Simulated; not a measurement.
# PdCl4Hg2, r2SCAN: a self-consistent calculation at fixed positions

Program: an electronic-structure code (development build), plane waves with its own PAW datasets. The cell is a known structure type with other elements put in, at an estimated volume. It was generated, and needn't be a real material.

## Input

Lengths are in Å, energies in eV and positions fractional. Keys for the starting density, mixing and convergence are left out.

```yaml
crystal:
  lattice:
    - [7.098697, 0.0, 0.0]
    - [0.0, 7.098697, 0.0]
    - [0.0, 0.0, 4.24356]
  atoms:
    - { symbol: Pd, position: [0.0, 0.0, 0.0] }
    - { symbol: Cl, position: [0.2278, 0.2278, 0.0] }
    - { symbol: Cl, position: [0.7722, 0.2278, 0.0] }
    - { symbol: Cl, position: [0.7722, 0.7722, 0.0] }
    - { symbol: Cl, position: [0.2278, 0.7722, 0.0] }
    - { symbol: Hg, position: [0.0, 0.5, 0.5] }
    - { symbol: Hg, position: [0.5, 0.0, 0.5] }
kpoints:
  mp_grid: { grid: [3, 3, 4], shift: [0.0, 0.0, 0.0] }
magnetization:
  spin_polarized: false
scf:
  occupations: { method: fermi_dirac }
  lower_state_search: "off"
hamiltonian:
  pseudopotentials: { kind: paw }
  xc: r2scan
basis:
  ecutwfc: 500
```

## Result

- Free energy: -38978.2671 eV per cell, -5568.3239 eV per atom (its zero depends on the PAW datasets)
- Energy extrapolated to zero smearing: -38978.1897 eV per cell
- Valence electrons: 86
- k-points at the start of the run: 9
- Spin: not polarised

Electrons near each atom are the smooth valence density's integral over a sphere (radii in Å: Pd 1.40, Cl 1.28, Hg 1.40). The spheres may overlap, only waves up to 11 Å⁻¹ are summed, and the values aren't ionic charges.

| Atom | Electrons |
|---|---|
| Pd 1 | 17.43 |
| Cl 2 | 6.18 |
| Cl 3 | 6.18 |
| Cl 4 | 6.18 |
| Cl 5 | 6.18 |
| Hg 6 | 18.33 |
| Hg 7 | 18.33 |

Long-wave Fourier components of the smooth valence density, as its integral over the cell times exp(-iG·r), in electrons:

| h k l | d, Å | Re | Im |
|---|---|---|---|
| 0 1 0 | 7.099 | 19.9 | 0.00 |
| 1 0 0 | 7.099 | 19.9 | 0.00 |
| 1 1 0 | 5.019 | -17.7 | 0.00 |
| 1 -1 0 | 5.019 | -17.7 | 0.00 |
| 0 0 1 | 4.244 | 2.90 | 0.00 |
| 0 1 1 | 3.642 | 15.5 | 0.00 |
| 0 1 -1 | 3.642 | 15.5 | 0.00 |
| 1 0 1 | 3.642 | 15.5 | 0.00 |
| 1 0 -1 | 3.642 | 15.5 | 0.00 |
| 0 2 0 | 3.549 | 24.8 | 0.00 |
| 2 0 0 | 3.549 | 24.8 | 0.00 |
| 1 1 1 | 3.241 | 39.0 | 0.00 |
| 1 1 -1 | 3.241 | 39.0 | 0.00 |
| 1 -1 1 | 3.241 | 39.0 | 0.00 |

This state isn't known to be the ground state.
